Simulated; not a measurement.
# ReAg2Sc, PBE with spin-orbit coupling: a self-consistent calculation at fixed positions

Program: an electronic-structure code (development build), plane waves with its own PAW datasets. The cell is a known structure type with other elements put in, then strained and with its atoms displaced. It was generated, and needn't be a real material.

## Input

Lengths are in Å, energies in eV and positions fractional. Keys for the starting density, mixing and convergence are left out.

```yaml
crystal:
  lattice:
    - [-0.129322, 3.258878, 3.362343]
    - [3.254765, 0.019123, 3.213898]
    - [3.203999, 3.059668, 0.069889]
  atoms:
    - { symbol: Re, position: [0.997623, 0.992069, 0.000272], spin: 2, spin_axis: [0.72312, 0.69054, 0.01577] }
    - { symbol: Ag, position: [0.245427, 0.252743, 0.238393] }
    - { symbol: Ag, position: [0.748521, 0.757028, 0.748909] }
    - { symbol: Sc, position: [0.495847, 0.502109, 0.511902] }
kpoints:
  mp_grid: { grid: [5, 5, 5], shift: [0.5, 0.5, 0.5] }
magnetization:
  noncollinear: true
  spin_orbit: true
scf:
  occupations: { method: cold, width: 0.0254 }
hamiltonian:
  pseudopotentials: { kind: paw_fr }
  xc: pbe
basis:
  ecutwfc: 420
```

## Result

- Free energy: -28214.5208 eV per cell, -7053.6302 eV per atom (its zero depends on the PAW datasets)
- Energy extrapolated to zero smearing: -28214.5208 eV per cell
- Valence electrons: 64
- k-points at the start of the run: 125
- Spin: spinor wavefunctions
- Total spin moment of the cell: about (0.0, 0.1, 0.0) μB

Electrons near each atom are the smooth valence density's integral over a sphere (radii in Å: Re 1.40, Ag 1.40, Sc 1.40). The spheres may overlap, only waves up to 11 Å⁻¹ are summed, and the values aren't ionic charges. The spin moments are the program's own, under a smooth weight round each atom that overlaps its neighbours', so an atom can show some of a neighbour's spin and they needn't add up to the total.

| Atom | Electrons | Spin moment (x, y, z), μB |
|---|---|---|
| Re 1 | 13.47 | 0.01, 0.04, 0.00 |
| Ag 2 | 18.37 | 0.00, 0.00, 0.00 |
| Ag 3 | 18.36 | 0.00, 0.00, 0.00 |
| Sc 4 | 9.68 | 0.00, 0.00, 0.00 |

Long-wave Fourier components of the smooth valence density, as its integral over the cell times exp(-iG·r), in electrons:

| h k l | d, Å | Re | Im |
|---|---|---|---|
| 1 0 0 | 3.915 | 2.99 | -0.04 |
| 1 1 1 | 3.714 | 0.95 | 1.06 |
| 0 1 0 | 3.681 | 2.92 | 0.59 |
| 0 0 1 | 3.601 | 3.45 | 0.58 |
| 0 1 1 | 3.290 | -11.0 | -0.41 |
| 1 1 0 | 3.247 | -11.0 | 0.98 |
| 1 0 1 | 3.141 | -10.8 | -1.75 |
| 2 1 1 | 2.337 | 30.8 | 1.23 |
| 1 -1 0 | 2.336 | 30.8 | 0.98 |
| 1 0 -1 | 2.336 | 30.9 | 0.17 |
| 1 2 1 | 2.287 | 30.0 | 0.24 |
| 1 1 2 | 2.212 | 28.7 | 0.99 |
| 0 1 -1 | 2.185 | 28.4 | -0.76 |
| 1 -1 -1 | 2.030 | 1.18 | -0.61 |

This state isn't known to be the ground state.
